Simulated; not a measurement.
# Li2La2Hf2O8, r2SCAN: a self-consistent calculation at fixed positions

Program: an electronic-structure code (development build), plane waves with its own PAW datasets. The cell is a known structure type with other elements put in, at an estimated volume. It was generated, and needn't be a real material.

## Input

Lengths are in Å, energies in eV and positions fractional. Keys for the starting density, mixing and convergence are left out.

```yaml
crystal:
  lattice:
    - [3.889326, 0.0, 0.0]
    - [0.0, 3.889326, 0.0]
    - [0.0, 0.0, 12.459392]
  atoms:
    - { symbol: Li, position: [0.0, 0.0, 0.0] }
    - { symbol: Li, position: [0.5, 0.5, 0.0] }
    - { symbol: La, position: [0.0, 0.5, 0.3802] }
    - { symbol: La, position: [0.5, 0.0, 0.6198] }
    - { symbol: Hf, position: [0.0, 0.5, 0.795] }
    - { symbol: Hf, position: [0.5, 0.0, 0.205] }
    - { symbol: O, position: [0.0, 0.0, 0.757] }
    - { symbol: O, position: [0.5, 0.5, 0.757] }
    - { symbol: O, position: [0.5, 0.5, 0.243] }
    - { symbol: O, position: [0.0, 0.0, 0.243] }
    - { symbol: O, position: [0.0, 0.5, 0.582] }
    - { symbol: O, position: [0.5, 0.0, 0.418] }
    - { symbol: O, position: [0.0, 0.5, 0.941] }
    - { symbol: O, position: [0.5, 0.0, 0.059] }
kpoints:
  mp_grid: { grid: [5, 5, 2], shift: [0.0, 0.0, 0.5] }
magnetization:
  spin_polarized: false
scf:
  occupations: { method: fermi_dirac }
  lower_state_search: "off"
hamiltonian:
  pseudopotentials: { kind: paw }
  xc: r2scan
basis:
  ecutwfc: 500
```

## Result

- Free energy: -48980.5503 eV per cell, -3498.6107 eV per atom (its zero depends on the PAW datasets)
- Energy extrapolated to zero smearing: -48980.5503 eV per cell
- Valence electrons: 128
- k-points at the start of the run: 6
- Spin: not polarised

Electrons near each atom are the smooth valence density's integral over a sphere (radii in Å: Li 1.40, La 1.40, Hf 1.40, O 0.95). The spheres may overlap, only waves up to 11 Å⁻¹ are summed, and the values aren't ionic charges.

| Atom | Electrons |
|---|---|
| Li 1 | 3.14 |
| Li 2 | 3.14 |
| La 3 | 8.10 |
| La 4 | 8.10 |
| Hf 5 | 25.07 |
| Hf 6 | 25.07 |
| O 7 | 5.87 |
| O 8 | 5.87 |
| O 9 | 5.87 |
| O 10 | 5.87 |
| O 11 | 5.62 |
| O 12 | 5.62 |
| O 13 | 5.86 |
| O 14 | 5.86 |

Long-wave Fourier components of the smooth valence density, as its integral over the cell times exp(-iG·r), in electrons:

| h k l | d, Å | Re | Im |
|---|---|---|---|
| 0 0 1 | 12.459 | 6.67 | 0.00 |
| 0 0 2 | 6.230 | -41.3 | 0.00 |
| 0 0 3 | 4.153 | -16.9 | 0.00 |
| 0 1 1 | 3.713 | 0.00 | -38.9 |
| 0 1 -1 | 3.713 | 0.00 | 38.9 |
| 1 0 1 | 3.713 | 0.00 | 38.9 |
| 1 0 -1 | 3.713 | 0.00 | -38.9 |
| 0 1 2 | 3.299 | 0.00 | -27.2 |
| 0 1 -2 | 3.299 | 0.00 | 27.2 |
| 1 0 2 | 3.299 | 0.00 | 27.2 |
| 1 0 -2 | 3.299 | 0.00 | -27.2 |
| 0 0 4 | 3.115 | 25.6 | 0.00 |
| 0 1 3 | 2.839 | 0.00 | 11.0 |
| 0 1 -3 | 2.839 | 0.00 | -11.0 |

This state isn't known to be the ground state.
